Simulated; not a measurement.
# Tb2Te2, PBE: a self-consistent calculation at fixed positions

Program: an electronic-structure code (development build), plane waves with its own PAW datasets. The cell matches entry 1539731 of the Crystallography Open Database, at 0.990 times its volume per atom.

## Input

Lengths are in Å, energies in eV and positions fractional. Keys for the starting density, mixing and convergence are left out.

```yaml
crystal:
  lattice:
    - [0.0, 6.08938204, 6.08938204]
    - [3.04469102, 0.0, 3.04469102]
    - [3.04469102, 3.04469102, 0.0]
  atoms:
    - { symbol: Tb, position: [0.0, 0.0, 0.0], spin: 6.0 }
    - { symbol: Tb, position: [0.5, 0.0, 0.0], spin: -6.0 }
    - { symbol: Te, position: [0.25, 0.5, 0.5] }
    - { symbol: Te, position: [0.75, 0.5, 0.5] }
kpoints:
  mp_grid: { grid: [3, 5, 5], shift: [0.0, 0.5, 0.5] }
magnetization:
  spin_polarized: true
scf:
  occupations: { method: fermi_dirac }
hamiltonian:
  pseudopotentials: { kind: paw }
  xc: pbe
basis:
  ecutwfc: 420
```

## Result

- Free energy: -33853.2321 eV per cell, -8463.3080 eV per atom (its zero depends on the PAW datasets)
- Energy extrapolated to zero smearing: -33853.0261 eV per cell
- Valence electrons: 70
- k-points at the start of the run: 24
- Spin: collinear
- Total spin moment of the cell: about 0.0 μB

Electrons near each atom are the smooth valence density's integral over a sphere (radii in Å: Tb 1.40, Te 1.40). The spheres may overlap, only waves up to 11 Å⁻¹ are summed, and the values aren't ionic charges. The spin moments are the program's own, from other spheres that don't overlap.

| Atom | Electrons | Spin moment, μB |
|---|---|---|
| Tb 1 | 16.84 | 5.66 |
| Tb 2 | 16.84 | -5.66 |
| Te 3 | 14.34 | 0.00 |
| Te 4 | 14.34 | 0.00 |

Long-wave Fourier components of the smooth valence density, as its integral over the cell times exp(-iG·r), in electrons:

| h k l | d, Å | Re | Im |
|---|---|---|---|
| 0 0 1 | 3.516 | 4.43 | 0.00 |
| 0 1 0 | 3.516 | 4.43 | 0.00 |
| 2 0 0 | 3.516 | 4.43 | 0.00 |
| 2 1 1 | 3.516 | 4.44 | 0.00 |
| 0 1 1 | 3.045 | 42.4 | 0.00 |
| 2 0 1 | 3.045 | 42.4 | 0.00 |
| 2 1 0 | 3.045 | 42.4 | 0.00 |
| 0 1 -1 | 2.153 | 30.0 | 0.00 |
| 2 0 -1 | 2.153 | 30.0 | 0.00 |
| 2 1 2 | 2.153 | 30.0 | 0.00 |
| 2 2 1 | 2.153 | 30.0 | 0.00 |
| 2 -1 0 | 2.153 | 30.0 | 0.00 |
| 4 1 1 | 2.153 | 30.0 | 0.00 |
| 0 1 2 | 1.836 | 3.14 | 0.00 |

This state isn't known to be the ground state. An open f shell has many self-consistent states, and a run often ends in a higher one.
